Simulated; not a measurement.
# F6CdTi, r2SCAN +U: a self-consistent calculation at fixed positions

Program: an electronic-structure code (development build), plane waves with its own PAW datasets. The cell matches entry 1527894 of the Crystallography Open Database, at 0.993 times its volume per atom.

## Input

Lengths are in Å, energies in eV and positions fractional. Keys for the starting density, mixing and convergence are left out.

```yaml
crystal:
  lattice:
    - [2.6735632, 1.54358371, 4.71863953]
    - [-2.6735632, 1.54358371, 4.71863953]
    - [0.0, -3.08716742, 4.71863953]
  atoms:
    - { symbol: F, position: [0.385, 0.785, 0.04] }
    - { symbol: F, position: [0.04, 0.385, 0.785] }
    - { symbol: F, position: [0.785, 0.04, 0.385] }
    - { symbol: F, position: [0.615, 0.215, 0.96] }
    - { symbol: F, position: [0.96, 0.615, 0.215] }
    - { symbol: F, position: [0.215, 0.96, 0.615] }
    - { symbol: Cd, position: [0.0, 0.0, 0.0] }
    - { symbol: Ti, position: [0.5, 0.5, 0.5] }
kpoints:
  mp_grid: { grid: [4, 4, 4], shift: [0.5, 0.5, 0.5] }
magnetization:
  spin_polarized: true
scf:
  occupations: { method: methfessel_paxton, width: 0.0408 }
hamiltonian:
  pseudopotentials: { kind: paw }
  xc: r2scan
  hubbard:
    projectors: all-electron-ortho-atomic
    sites: [{ species: Ti, l: d, u_eff: 1.97 }]
basis:
  ecutwfc: 500
```

## Result

- Free energy: -15626.9125 eV per cell, -1953.3641 eV per atom (its zero depends on the PAW datasets)
- Energy extrapolated to zero smearing: -15626.9126 eV per cell
- Valence electrons: 74
- k-points at the start of the run: 32 (the crystal's symmetry wasn't imposed)
- Spin: collinear
- Total spin moment of the cell: about 0.0 μB

Electrons near each atom are the smooth valence density's integral over a sphere (radii in Å: F 0.96, Cd 1.40, Ti 1.40). The spheres may overlap, only waves up to 11 Å⁻¹ are summed, and the values aren't ionic charges. The spin moments are the program's own, from other spheres that don't overlap.

| Atom | Electrons | Spin moment, μB |
|---|---|---|
| F 1 | 6.73 | -0.16 |
| F 2 | 6.73 | -0.16 |
| F 3 | 6.74 | -0.14 |
| F 4 | 6.73 | -0.16 |
| F 5 | 6.73 | -0.16 |
| F 6 | 6.74 | -0.14 |
| Cd 7 | 20.28 | -0.43 |
| Ti 8 | 9.95 | 1.15 |

Eigenvalues of the Hubbard occupation matrices (spin up; spin down):

- Ti 8 3d: 0.04 0.08 0.11 0.44 0.97; 0.02 0.03 0.03 0.10 0.10

Long-wave Fourier components of the smooth valence density, as its integral over the cell times exp(-iG·r), in electrons:

| h k l | d, Å | Re | Im |
|---|---|---|---|
| 1 1 1 | 4.719 | 17.0 | 0.00 |
| 0 0 1 | 4.401 | 12.8 | 0.00 |
| 0 1 0 | 4.401 | 12.8 | 0.00 |
| 1 0 0 | 4.401 | 12.9 | 0.00 |
| 1 1 0 | 3.875 | 23.9 | 0.00 |
| 0 1 1 | 3.875 | 23.9 | 0.00 |
| 1 0 1 | 3.875 | 23.9 | 0.00 |
| 1 1 2 | 2.812 | 21.3 | 0.00 |
| 1 2 1 | 2.812 | 21.4 | 0.00 |
| 2 1 1 | 2.812 | 21.3 | 0.00 |
| 0 1 -1 | 2.674 | 4.43 | 0.00 |
| 1 0 -1 | 2.674 | 4.38 | 0.00 |
| 1 -1 0 | 2.674 | 4.43 | 0.00 |
| 2 2 1 | 2.416 | 1.32 | 0.00 |

This state isn't known to be the ground state.
